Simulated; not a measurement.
# Li2O2Cu, a composed functional: a self-consistent calculation at fixed positions

Program: an electronic-structure code (development build), plane waves with its own PAW datasets. The cell is a slab in vacuum. It was generated, and needn't be a real material.

## Input

Lengths are in Å, energies in eV and positions fractional. Keys for the starting density, mixing and convergence are left out.

```yaml
crystal:
  lattice:
    - [5.326281, 0.0, 0.0]
    - [0.821348, 2.801325, 0.0]
    - [0.0, 0.0, 20.06609831]
  atoms:
    - { symbol: Li, position: [0.6799, 0.653541, 0.5053309] }
    - { symbol: Li, position: [0.455905, 0.298304, 0.42360004] }
    - { symbol: O, position: [0.96473, 0.521455, 0.57639996] }
    - { symbol: O, position: [0.457407, 0.270869, 0.52691197] }
    - { symbol: Cu, position: [0.199288, 0.882347, 0.5488435] }
kpoints:
  mp_grid: { grid: [4, 6, 1], shift: [0.5, 0.0, 0.0] }
magnetization:
  spin_polarized: true
scf:
  occupations: { method: fermi_dirac }
hamiltonian:
  pseudopotentials: { kind: paw }
  xc: { exchange: r2scan, correlation: pbesol }
efield:
  axis: 3
  dipole_correction: true
  amplitude: 0.132
basis:
  ecutwfc: 500
```

## Result

- Free energy: -8184.5779 eV per cell, -1636.9156 eV per atom (its zero depends on the PAW datasets)
- Energy extrapolated to zero smearing: -8184.5534 eV per cell
- Valence electrons: 37
- k-points at the start of the run: 12
- Spin: collinear
- Total spin moment of the cell: about 1.0 μB

Electrons near each atom are the smooth valence density's integral over a sphere (radii in Å: Li 1.40, O 0.95, Cu 1.40). The spheres may overlap, only waves up to 11 Å⁻¹ are summed, and the values aren't ionic charges. The spin moments are the program's own, from other spheres that don't overlap.

| Atom | Electrons | Spin moment, μB |
|---|---|---|
| Li 1 | 3.53 | 0.01 |
| Li 2 | 2.58 | 0.04 |
| O 3 | 5.51 | 0.10 |
| O 4 | 5.66 | 0.06 |
| Cu 5 | 18.76 | 0.26 |

Long-wave Fourier components of the smooth valence density, as its integral over the cell times exp(-iG·r), in electrons:

| h k l | d, Å | Re | Im |
|---|---|---|---|
| 0 0 1 | 20.066 | -34.7 | 8.28 |
| 0 0 2 | 10.033 | 28.3 | -15.4 |
| 0 0 3 | 6.689 | -19.4 | 20.5 |
| 1 0 0 | 5.111 | 2.11 | -14.7 |
| 0 0 4 | 5.016 | 9.78 | -22.8 |
| 1 0 1 | 4.953 | 2.58 | 18.2 |
| 1 0 -1 | 4.953 | -5.73 | 9.81 |
| 1 0 2 | 4.554 | -7.79 | -19.1 |
| 1 0 -2 | 4.554 | 7.99 | -4.60 |
| 1 0 3 | 4.061 | 12.8 | 17.0 |
| 1 0 -3 | 4.061 | -8.91 | 0.06 |
| 0 0 5 | 4.013 | -1.04 | 22.4 |
| 1 0 4 | 3.580 | -16.8 | -12.2 |
| 1 0 -4 | 3.580 | 8.74 | 3.26 |

This state isn't known to be the ground state.
